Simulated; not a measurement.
# Se4Gd2Ag2, LDA: a self-consistent calculation at fixed positions

Program: an electronic-structure code (development build), plane waves with its own PAW datasets. The cell matches entry 1509364 of the Crystallography Open Database, at 1.049 times its volume per atom.

## Input

Lengths are in Å, energies in eV and positions fractional. Keys for the starting density, mixing and convergence are left out.

```yaml
crystal:
  lattice:
    - [-4.06947583, 4.06947583, 6.32521524]
    - [4.06947583, -4.06947583, 6.32521524]
    - [4.06947583, 4.06947583, -6.32521524]
  symmetry: { detect: false, time_reversal: true }
  atoms:
    - { symbol: Se, position: [0.77, 0.77, 0.0] }
    - { symbol: Se, position: [0.52, 0.02, 0.5] }
    - { symbol: Gd, position: [0.0, 0.0, 0.0], spin: 7.0 }
    - { symbol: Gd, position: [0.75, 0.25, 0.5], spin: 7.0 }
    - { symbol: Ag, position: [0.54, 0.54, 0.0] }
    - { symbol: Ag, position: [0.29, 0.79, 0.5] }
    - { symbol: Se, position: [0.23, 0.23, 0.0] }
    - { symbol: Se, position: [0.98, 0.48, 0.5] }
kpoints:
  mp_grid: { grid: [3, 3, 3], shift: [0.5, 0.5, 0.5] }
magnetization:
  spin_polarized: true
scf:
  occupations: { method: fermi_dirac }
  lower_state_search: standard
hamiltonian:
  pseudopotentials: { kind: paw }
  xc: lda
basis:
  ecutwfc: 420
```

## Result

- Free energy: -54699.4841 eV per cell, -6837.4355 eV per atom (its zero depends on the PAW datasets)
- Energy extrapolated to zero smearing: -54699.3825 eV per cell
- Valence electrons: 138
- k-points at the start of the run: 14
- Spin: collinear
- Total spin moment of the cell: about 0.0 μB

Electrons near each atom are the smooth valence density's integral over a sphere (radii in Å: Se 1.40, Gd 1.40, Ag 1.40). The spheres may overlap, only waves up to 11 Å⁻¹ are summed, and the values aren't ionic charges. The spin moments are the program's own, from other spheres that don't overlap.

| Atom | Electrons | Spin moment, μB |
|---|---|---|
| Se 1 | 14.79 | 0.01 |
| Se 2 | 14.79 | -0.01 |
| Gd 3 | 15.48 | 6.72 |
| Gd 4 | 15.48 | -6.72 |
| Ag 5 | 17.68 | 0.00 |
| Ag 6 | 17.68 | 0.00 |
| Se 7 | 14.77 | 0.02 |
| Se 8 | 14.77 | -0.02 |

Long-wave Fourier components of the smooth valence density, as its integral over the cell times exp(-iG·r), in electrons:

| h k l | d, Å | Re | Im |
|---|---|---|---|
| 0 1 0 | 6.845 | 6.68 | 1.88 |
| 0 1 -1 | 6.845 | -1.88 | 6.68 |
| 1 0 0 | 6.845 | -1.88 | 6.68 |
| 1 0 -1 | 6.845 | 6.68 | 1.88 |
| 0 2 -1 | 4.257 | 1.90 | -14.8 |
| 1 1 0 | 4.257 | 1.90 | -14.8 |
| 1 1 -2 | 4.257 | 1.90 | -14.8 |
| 2 0 -1 | 4.257 | 1.90 | -14.8 |
| 1 -1 1 | 4.069 | 107 | 0.00 |
| 1 -1 -1 | 4.069 | 107 | 0.00 |
| 1 2 -2 | 3.744 | 2.14 | 17.6 |
| 1 2 -1 | 3.744 | -17.6 | 2.14 |
| 2 1 -2 | 3.744 | -17.6 | 2.14 |
| 2 1 -1 | 3.744 | 2.14 | 17.6 |

This state isn't known to be the ground state.
